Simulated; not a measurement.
# La2Ag2, a composed functional: a self-consistent calculation at fixed positions

Program: an electronic-structure code (development build), plane waves with its own PAW datasets. The cell is strained, with displaced atoms. It was generated, and needn't be a real material.

## Input

Lengths are in Å, energies in eV and positions fractional. Keys for the starting density, mixing and convergence are left out.

```yaml
crystal:
  lattice:
    - [3.884383, -0.006256, -3.903119]
    - [-0.011146, 3.87416, -0.004891]
    - [3.907152, -0.016037, 3.925888]
  atoms:
    - { symbol: La, position: [0.035235, 0.365456, 0.464304] }
    - { symbol: La, position: [0.540906, 0.578876, 0.966678] }
    - { symbol: Ag, position: [0.049652, 0.03043, 0.016773] }
    - { symbol: Ag, position: [0.492633, 0.982876, 0.516094] }
kpoints:
  mp_grid: { grid: [2, 3, 2], shift: [0, 0, 0] }
magnetization:
  spin_polarized: false
scf:
  occupations: { method: fermi_dirac }
hamiltonian:
  pseudopotentials: { kind: paw }
  xc: { preset: r2scan0, exx: 0.159 }
basis:
  ecutwfc: 500
```

## Result

The hybrid ran on the mesh above. Its free energy and density were then corrected to a 3×5×3 mesh, by adding the change that an r2SCAN run showed between the two meshes.

- Free energy: -27736.8111 eV per cell, -6934.2028 eV per atom (its zero depends on the PAW datasets)
- Valence electrons: 60
- k-points at the start of the run: 8
- Spin: not polarised

Electrons near each atom are the smooth valence density's integral over a sphere (radii in Å: La 1.40, Ag 1.40). The spheres may overlap, only waves up to 11 Å⁻¹ are summed, and the values aren't ionic charges.

| Atom | Electrons |
|---|---|
| La 1 | 8.16 |
| La 2 | 8.10 |
| Ag 3 | 18.14 |
| Ag 4 | 18.13 |

Long-wave Fourier components of the smooth valence density, as its integral over the cell times exp(-iG·r), in electrons:

| h k l | d, Å | Re | Im |
|---|---|---|---|
| 0 0 1 | 5.539 | 0.00 | -0.20 |
| 1 0 0 | 5.506 | -0.72 | -5.69 |
| 1 0 -1 | 3.914 | 19.0 | 4.22 |
| 1 0 1 | 3.896 | 17.0 | -6.59 |
| 0 1 0 | 3.874 | 20.6 | -2.78 |
| 0 1 -1 | 3.183 | 0.44 | 1.42 |
| 1 -1 0 | 3.172 | 1.97 | 4.01 |
| 0 1 1 | 3.166 | -2.58 | 0.99 |
| 1 1 0 | 3.165 | -1.79 | -13.8 |
| 0 0 2 | 2.769 | 29.4 | -2.03 |
| 1 1 -1 | 2.757 | 27.2 | -2.99 |
| 1 -1 1 | 2.755 | 28.4 | -5.61 |
| 2 0 0 | 2.753 | 27.3 | -8.91 |
| 1 -1 -1 | 2.750 | 27.9 | -2.76 |

This state isn't known to be the ground state.
